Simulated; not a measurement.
# F2Cu2Sr2Te2, r2SCAN: a self-consistent calculation at fixed positions

Program: an electronic-structure code (development build), plane waves with its own PAW datasets. The cell is a known structure type with other elements put in, at an estimated volume. It was generated, and needn't be a real material.

## Input

Lengths are in Å, energies in eV and positions fractional. Keys for the starting density, mixing and convergence are left out.

```yaml
crystal:
  lattice:
    - [4.27861876, 0.0, 0.0]
    - [0.0, 4.27861876, 0.0]
    - [0.0, 0.0, 9.29211341]
  atoms:
    - { symbol: F, position: [0.75, 0.25, 0.0] }
    - { symbol: F, position: [0.25, 0.75, 0.0] }
    - { symbol: Cu, position: [0.75, 0.25, 0.5] }
    - { symbol: Cu, position: [0.25, 0.75, 0.5] }
    - { symbol: Sr, position: [0.25, 0.25, 0.16395] }
    - { symbol: Sr, position: [0.75, 0.75, 0.83605] }
    - { symbol: Te, position: [0.25, 0.25, 0.67113] }
    - { symbol: Te, position: [0.75, 0.75, 0.32887] }
kpoints:
  mp_grid: { grid: [4, 4, 2], shift: [0.5, 0.5, 0.5] }
magnetization:
  spin_polarized: false
scf:
  occupations: { method: fermi_dirac, width: 0.0844 }
  lower_state_search: "off"
hamiltonian:
  pseudopotentials: { kind: paw }
  xc: r2scan
basis:
  ecutwfc: 500
```

## Result

- Free energy: -35992.8178 eV per cell, -4499.1022 eV per atom (its zero depends on the PAW datasets)
- Energy extrapolated to zero smearing: -35992.8178 eV per cell
- Valence electrons: 104
- k-points at the start of the run: 3
- Spin: not polarised

Electrons near each atom are the smooth valence density's integral over a sphere (radii in Å: F 0.96, Cu 1.40, Sr 1.40, Te 1.40). The spheres may overlap, only waves up to 11 Å⁻¹ are summed, and the values aren't ionic charges.

| Atom | Electrons |
|---|---|
| F 1 | 6.71 |
| F 2 | 6.71 |
| Cu 3 | 18.47 |
| Cu 4 | 18.47 |
| Sr 5 | 7.99 |
| Sr 6 | 7.99 |
| Te 7 | 14.31 |
| Te 8 | 14.31 |

Long-wave Fourier components of the smooth valence density, as its integral over the cell times exp(-iG·r), in electrons:

| h k l | d, Å | Re | Im |
|---|---|---|---|
| 0 0 1 | 9.292 | -28.1 | 0.00 |
| 0 0 2 | 4.646 | 26.4 | 0.00 |
| 0 1 1 | 3.886 | 9.94 | 0.00 |
| 0 1 -1 | 3.886 | -9.94 | 0.00 |
| 1 0 1 | 3.886 | 9.94 | 0.00 |
| 1 0 -1 | 3.886 | -9.94 | 0.00 |
| 0 1 2 | 3.147 | -25.0 | 0.00 |
| 0 1 -2 | 3.147 | 25.0 | 0.00 |
| 1 0 2 | 3.147 | -25.0 | 0.00 |
| 1 0 -2 | 3.147 | 25.0 | 0.00 |
| 0 0 3 | 3.097 | -8.56 | 0.00 |
| 1 1 0 | 3.025 | 12.2 | 0.00 |
| 1 -1 0 | 3.025 | -12.2 | 0.00 |
| 1 1 1 | 2.877 | -13.7 | 0.00 |

This state isn't known to be the ground state.
